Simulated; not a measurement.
# Fe4As4P4, PBEsol: a self-consistent calculation at fixed positions

Program: an electronic-structure code (development build), plane waves with its own PAW datasets. The cell is a known structure type with other elements put in, then strained and with its atoms displaced. It was generated, and needn't be a real material.

## Input

Lengths are in Å, energies in eV and positions fractional. Keys for the starting density, mixing and convergence are left out.

```yaml
crystal:
  lattice:
    - [6.190655, 0.018358, 0.023924]
    - [0.011232, 3.799514, -0.004675]
    - [0.027307, -0.008721, 7.085021]
  atoms:
    - { symbol: Fe, position: [0.148953, 0.242211, 0.560987] }
    - { symbol: Fe, position: [0.34513, 0.747714, 0.054001] }
    - { symbol: Fe, position: [0.639387, 0.254012, 0.942868] }
    - { symbol: Fe, position: [0.867616, 0.758056, 0.452159] }
    - { symbol: As, position: [0.026058, 0.249747, 0.162742] }
    - { symbol: As, position: [0.476833, 0.766738, 0.674181] }
    - { symbol: As, position: [0.522097, 0.24527, 0.327292] }
    - { symbol: As, position: [0.97511, 0.749209, 0.819622] }
    - { symbol: P, position: [0.765132, 0.254027, 0.625726] }
    - { symbol: P, position: [0.740206, 0.745582, 0.135937] }
    - { symbol: P, position: [0.264736, 0.247776, 0.871644] }
    - { symbol: P, position: [0.224655, 0.742436, 0.37235] }
kpoints:
  mp_grid: { grid: [3, 5, 3], shift: [0.0, 0.0, 0.5] }
magnetization:
  spin_polarized: false
scf:
  occupations: { method: gaussian, width: 0.1695 }
  lower_state_search: "off"
hamiltonian:
  pseudopotentials: { kind: paw }
  xc: pbesol
basis:
  ecutwfc: 420
```

## Result

- Free energy: -40005.9684 eV per cell, -3333.8307 eV per atom (its zero depends on the PAW datasets)
- Energy extrapolated to zero smearing: -40005.8784 eV per cell
- Valence electrons: 144
- k-points at the start of the run: 23
- Spin: not polarised

Electrons near each atom are the smooth valence density's integral over a sphere (radii in Å: Fe 1.40, As 1.40, P 1.39). The spheres may overlap, only waves up to 11 Å⁻¹ are summed, and the values aren't ionic charges.

| Atom | Electrons |
|---|---|
| Fe 1 | 16.02 |
| Fe 2 | 15.95 |
| Fe 3 | 15.91 |
| Fe 4 | 16.08 |
| As 5 | 14.04 |
| As 6 | 14.02 |
| As 7 | 13.99 |
| As 8 | 14.03 |
| P 9 | 4.89 |
| P 10 | 4.78 |
| P 11 | 4.95 |
| P 12 | 4.90 |

Long-wave Fourier components of the smooth valence density, as its integral over the cell times exp(-iG·r), in electrons:

| h k l | d, Å | Re | Im |
|---|---|---|---|
| 0 0 1 | 7.085 | 0.01 | 2.06 |
| 1 0 0 | 6.190 | 1.26 | -1.98 |
| 1 0 1 | 4.680 | -10.6 | -0.47 |
| 1 0 -1 | 4.644 | -9.52 | -0.81 |
| 0 1 0 | 3.800 | 2.04 | -0.05 |
| 0 0 2 | 3.542 | 13.2 | -2.42 |
| 0 1 -1 | 3.352 | 12.7 | -1.99 |
| 0 1 1 | 3.345 | -17.1 | -0.50 |
| 1 1 0 | 3.247 | -0.18 | 1.89 |
| 1 -1 0 | 3.230 | -0.61 | -2.45 |
| 2 0 0 | 3.095 | 20.7 | -0.27 |
| 1 0 2 | 3.085 | -19.9 | -3.18 |
| 1 0 -2 | 3.064 | 22.3 | 1.67 |
| 1 1 1 | 2.954 | 27.3 | -3.05 |

This state isn't known to be the ground state.
